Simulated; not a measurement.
# Sb2F6Rb2, PBE: a self-consistent calculation at fixed positions

Program: an electronic-structure code (development build), plane waves with its own PAW datasets. The cell is a known structure type with other elements put in, at an estimated volume. It was generated, and needn't be a real material.

## Input

Lengths are in Å, energies in eV and positions fractional. Keys for the starting density, mixing and convergence are left out.

```yaml
crystal:
  lattice:
    - [-3.289422, 3.289422, 4.382434]
    - [3.289422, -3.289422, 4.382434]
    - [3.289422, 3.289422, -4.382434]
  atoms:
    - { symbol: Sb, position: [0.5, 0.0, 0.5] }
    - { symbol: Sb, position: [0.0, 0.5, 0.5] }
    - { symbol: F, position: [0.75, 0.25, 0.5] }
    - { symbol: F, position: [0.25, 0.75, 0.5] }
    - { symbol: Rb, position: [0.25, 0.25, 0.0] }
    - { symbol: Rb, position: [0.75, 0.75, 0.0] }
    - { symbol: F, position: [0.73, 0.23, 0.96] }
    - { symbol: F, position: [0.23, 0.27, 0.5] }
    - { symbol: F, position: [0.27, 0.77, 0.04] }
    - { symbol: F, position: [0.77, 0.73, 0.5] }
kpoints:
  mp_grid: { grid: [4, 4, 4], shift: [0.5, 0.5, 0.5] }
magnetization:
  spin_polarized: false
scf:
  occupations: { method: fermi_dirac, width: 0.068 }
  lower_state_search: "off"
hamiltonian:
  pseudopotentials: { kind: paw }
  xc: pbe
basis:
  ecutwfc: 420
```

## Result

- Free energy: -24356.4672 eV per cell, -2435.6467 eV per atom (its zero depends on the PAW datasets)
- Energy extrapolated to zero smearing: -24356.4280 eV per cell
- Valence electrons: 90
- k-points at the start of the run: 11
- Spin: not polarised

Electrons near each atom are the smooth valence density's integral over a sphere (radii in Å: Sb 1.40, F 0.96, Rb 1.40). The spheres may overlap, only waves up to 11 Å⁻¹ are summed, and the values aren't ionic charges.

| Atom | Electrons |
|---|---|
| Sb 1 | 13.06 |
| Sb 2 | 13.06 |
| F 3 | 6.71 |
| F 4 | 6.71 |
| Rb 5 | 7.45 |
| Rb 6 | 7.45 |
| F 7 | 6.68 |
| F 8 | 6.68 |
| F 9 | 6.68 |
| F 10 | 6.68 |

Long-wave Fourier components of the smooth valence density, as its integral over the cell times exp(-iG·r), in electrons:

| h k l | d, Å | Re | Im |
|---|---|---|---|
| 1 -1 0 | 4.652 | -23.8 | 0.00 |
| 0 0 1 | 4.652 | -23.8 | 0.00 |
| 1 1 -1 | 4.382 | 23.3 | 0.00 |
| 1 -1 -1 | 3.289 | 17.3 | 0.00 |
| 1 -1 1 | 3.289 | 17.3 | 0.00 |
| 0 2 -1 | 3.190 | -16.6 | 0.00 |
| 1 1 -2 | 3.190 | -16.6 | 0.00 |
| 2 0 -1 | 3.190 | -16.6 | 0.00 |
| 1 1 0 | 3.190 | -16.6 | 0.00 |
| 2 -1 0 | 2.789 | 5.06 | 0.00 |
| 2 -1 -1 | 2.789 | -5.06 | 0.00 |
| 0 1 1 | 2.789 | 5.06 | 0.00 |
| 0 1 -2 | 2.789 | -5.06 | 0.00 |
| 1 0 1 | 2.789 | -5.06 | 0.00 |

This state isn't known to be the ground state.
